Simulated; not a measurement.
# Ga2Sc3S7Na, a composed functional: a self-consistent calculation at fixed positions

Program: an electronic-structure code (development build), plane waves with its own PAW datasets. The cell is a crystal's, with a point defect. It was generated, and needn't be a real material.

## Input

Lengths are in Å, energies in eV and positions fractional. Keys for the starting density, mixing and convergence are left out.

```yaml
crystal:
  lattice:
    - [3.801172, 6.645291, -0.033637]
    - [-3.78082, 6.63354, 0.013452]
    - [-0.037716, -0.009334, 6.171155]
  atoms:
    - { symbol: Ga, position: [0.695253, 0.632657, 0.40715] }
    - { symbol: Ga, position: [0.353046, 0.3206, 0.616176] }
    - { symbol: Sc, position: [0.500401, 0.502731, 0.021056] }
    - { symbol: Sc, position: [0.00985, 0.50018, 0.973316] }
    - { symbol: Sc, position: [0.538228, 0.997092, 0.002079] }
    - { symbol: S, position: [0.645557, 0.67811, 0.763246] }
    - { symbol: S, position: [0.319638, 0.335542, 0.23753] }
    - { symbol: S, position: [0.355956, 0.804934, 0.274799] }
    - { symbol: S, position: [0.830006, 0.348757, 0.275547] }
    - { symbol: S, position: [0.816054, 0.833997, 0.272763] }
    - { symbol: S, position: [0.177074, 0.181312, 0.743821] }
    - { symbol: S, position: [0.157142, 0.651016, 0.729523] }
    - { symbol: Na, position: [0.994007, 0.037696, 0.478843] }
kpoints:
  mp_grid: { grid: [3, 3, 3], shift: [0.0, 0.5, 0.5] }
magnetization:
  spin_polarized: false
scf:
  occupations: { method: fermi_dirac, width: 0.0896 }
  lower_state_search: "off"
hamiltonian:
  pseudopotentials: { kind: paw }
  xc: { exchange: rpw86, correlation: pbe }
basis:
  ecutwfc: 420
```

## Result

- Free energy: -22019.8037 eV per cell, -1693.8311 eV per atom (its zero depends on the PAW datasets)
- Energy extrapolated to zero smearing: -22019.7999 eV per cell
- Valence electrons: 110
- k-points at the start of the run: 14
- Spin: not polarised

Electrons near each atom are the smooth valence density's integral over a sphere (radii in Å: Ga 1.40, Sc 1.40, S 1.32, Na 1.40). The spheres may overlap, only waves up to 11 Å⁻¹ are summed, and the values aren't ionic charges.

| Atom | Electrons |
|---|---|
| Ga 1 | 12.60 |
| Ga 2 | 12.21 |
| Sc 3 | 9.39 |
| Sc 4 | 9.49 |
| Sc 5 | 9.39 |
| S 6 | 5.46 |
| S 7 | 5.40 |
| S 8 | 5.32 |
| S 9 | 5.57 |
| S 10 | 5.38 |
| S 11 | 5.40 |
| S 12 | 5.36 |
| Na 13 | 8.40 |

Long-wave Fourier components of the smooth valence density, as its integral over the cell times exp(-iG·r), in electrons:

| h k l | d, Å | Re | Im |
|---|---|---|---|
| 1 1 0 | 6.639 | -16.7 | -3.41 |
| 1 0 0 | 6.593 | -10.9 | -0.85 |
| 0 1 0 | 6.575 | -18.7 | 1.28 |
| 0 0 1 | 6.171 | -1.30 | -4.37 |
| 1 0 -1 | 4.533 | -24.4 | -2.53 |
| 1 1 -1 | 4.527 | 1.03 | 10.8 |
| 0 1 1 | 4.520 | 1.79 | -0.09 |
| 1 1 1 | 4.513 | -17.4 | -1.52 |
| 0 1 -1 | 4.479 | -14.0 | 3.84 |
| 1 0 1 | 4.478 | 7.40 | 0.48 |
| 2 1 0 | 3.828 | 22.5 | -4.37 |
| 1 2 0 | 3.817 | 15.6 | 2.28 |
| 1 -1 0 | 3.791 | 22.6 | 0.89 |
| 2 2 0 | 3.320 | 4.79 | -10.1 |

This state isn't known to be the ground state.
